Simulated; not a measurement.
# Ru3B2Ce, r2SCAN: a self-consistent calculation at fixed positions

Program: an electronic-structure code (development build), plane waves with its own PAW datasets. The cell is strained, with displaced atoms. It was generated, and needn't be a real material.

## Input

Lengths are in Å, energies in eV and positions fractional. Keys for the starting density, mixing and convergence are left out.

```yaml
crystal:
  lattice:
    - [5.31517731, 0.09672301, 0.00688596]
    - [-2.57382411, 4.51918877, -0.06422145]
    - [0.00372642, -0.03797924, 2.90551562]
  atoms:
    - { symbol: Ru, position: [0.49996708, 0.99482515, 0.50671592], spin: 2.0 }
    - { symbol: Ru, position: [0.49391638, 0.48130797, 0.51785136], spin: -2.0 }
    - { symbol: Ru, position: [0.99840143, 0.49463589, 0.46110197], spin: 2.0 }
    - { symbol: B, position: [0.32985389, 0.65610498, 0.98991322] }
    - { symbol: B, position: [0.66402515, 0.3461237, 0.00908467] }
    - { symbol: Ce, position: [0.99521085, 0.00221108, 0.98804899], spin: -1.0 }
kpoints:
  mp_grid: { grid: [4, 4, 6], shift: [0.5, 0.5, 0.0] }
magnetization:
  spin_polarized: true
scf:
  occupations: { method: fermi_dirac }
hamiltonian:
  pseudopotentials: { kind: paw }
  xc: r2scan
basis:
  ecutwfc: 500
```

## Result

- Free energy: -24577.0977 eV per cell, -4096.1829 eV per atom (its zero depends on the PAW datasets)
- Energy extrapolated to zero smearing: -24577.0394 eV per cell
- Valence electrons: 66
- k-points at the start of the run: 48
- Spin: collinear, with every site's spin moment under 0.01 μB

Electrons near each atom are the smooth valence density's integral over a sphere (radii in Å: Ru 1.40, B 1.15, Ce 1.40). The spheres may overlap, only waves up to 11 Å⁻¹ are summed, and the values aren't ionic charges.

| Atom | Electrons |
|---|---|
| Ru 1 | 15.89 |
| Ru 2 | 16.10 |
| Ru 3 | 15.93 |
| B 4 | 3.51 |
| B 5 | 3.64 |
| Ce 6 | 9.67 |

Long-wave Fourier components of the smooth valence density, as its integral over the cell times exp(-iG·r), in electrons:

| h k l | d, Å | Re | Im |
|---|---|---|---|
| 1 0 0 | 4.666 | -7.17 | -0.17 |
| 0 1 0 | 4.564 | -7.35 | -1.61 |
| 1 -1 0 | 4.520 | -6.94 | 0.00 |
| 0 0 1 | 2.905 | -20.9 | -0.50 |
| 1 1 0 | 2.683 | -2.97 | 0.74 |
| 2 -1 0 | 2.656 | -2.91 | 0.59 |
| 1 -2 0 | 2.600 | -2.83 | 2.01 |
| 0 1 -1 | 2.480 | 9.53 | -0.72 |
| 1 0 -1 | 2.478 | 9.93 | 3.24 |
| 1 -1 1 | 2.462 | 9.72 | 2.97 |
| 1 0 1 | 2.454 | 10.1 | -2.61 |
| 1 -1 -1 | 2.426 | 9.52 | -2.35 |
| 0 1 1 | 2.422 | 9.02 | 2.41 |
| 2 0 0 | 2.333 | 23.4 | 0.80 |

This state isn't known to be the ground state. An open f shell has many self-consistent states, and a run often ends in a higher one.
